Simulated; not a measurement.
# W2GeZnSe4, PBE: a self-consistent calculation at fixed positions

Program: an electronic-structure code (development build), plane waves with its own PAW datasets. The cell is a known structure type with other elements put in, at an estimated volume. It was generated, and needn't be a real material.

## Input

Lengths are in Å, energies in eV and positions fractional. Keys for the starting density, mixing and convergence are left out.

```yaml
crystal:
  lattice:
    - [0.0, 5.613638, 0.0]
    - [5.613638, 0.0, 0.0]
    - [2.806819, 2.806819, -5.525998]
  atoms:
    - { symbol: W, position: [0.25, 0.75, 0.5] }
    - { symbol: W, position: [0.75, 0.25, 0.5] }
    - { symbol: Ge, position: [0.5, 0.5, 0.0] }
    - { symbol: Zn, position: [0.0, 0.0, 0.0] }
    - { symbol: Se, position: [0.3794, 0.3794, 0.7526] }
    - { symbol: Se, position: [0.6206, 0.132, 0.2474] }
    - { symbol: Se, position: [0.868, 0.868, 0.7526] }
    - { symbol: Se, position: [0.132, 0.6206, 0.2474] }
kpoints:
  mp_grid: { grid: [4, 4, 3], shift: [0.0, 0.0, 0.5] }
magnetization:
  spin_polarized: false
scf:
  occupations: { method: fermi_dirac }
  lower_state_search: "off"
hamiltonian:
  pseudopotentials: { kind: paw }
  xc: pbe
total_charge: 1
basis:
  ecutwfc: 420
```

## Result

- Free energy: -50266.9770 eV per cell, -6283.3721 eV per atom (its zero depends on the PAW datasets)
- Energy extrapolated to zero smearing: -50266.8616 eV per cell
- Valence electrons: 117
- k-points at the start of the run: 17
- Spin: not polarised

Electrons near each atom are the smooth valence density's integral over a sphere (radii in Å: W 1.40, Ge 1.40, Zn 1.40, Se 1.40). The spheres may overlap, only waves up to 11 Å⁻¹ are summed, and the values aren't ionic charges.

| Atom | Electrons |
|---|---|
| W 1 | 12.46 |
| W 2 | 12.46 |
| Ge 3 | 13.13 |
| Zn 4 | 11.29 |
| Se 5 | 15.33 |
| Se 6 | 15.33 |
| Se 7 | 15.33 |
| Se 8 | 15.33 |

Long-wave Fourier components of the smooth valence density, as its integral over the cell times exp(-iG·r), in electrons:

| h k l | d, Å | Re | Im |
|---|---|---|---|
| 0 0 1 | 5.526 | 0.95 | 0.00 |
| 0 1 0 | 5.005 | -2.99 | 0.00 |
| 0 1 1 | 5.005 | -2.98 | 0.00 |
| 1 0 0 | 5.005 | -2.99 | 0.00 |
| 1 0 1 | 5.005 | -2.98 | 0.00 |
| 1 1 1 | 3.969 | 1.67 | 0.00 |
| 1 -1 0 | 3.969 | 1.68 | 0.00 |
| 1 1 0 | 3.224 | 34.5 | 45.3 |
| 1 1 2 | 3.224 | 34.5 | -45.3 |
| 1 -1 1 | 3.224 | 34.5 | 45.3 |
| 1 -1 -1 | 3.224 | 34.5 | -45.3 |
| 0 1 2 | 3.080 | -0.13 | 0.00 |
| 0 1 -1 | 3.080 | -0.13 | 0.00 |
| 1 0 2 | 3.080 | -0.13 | 0.00 |

This state isn't known to be the ground state.
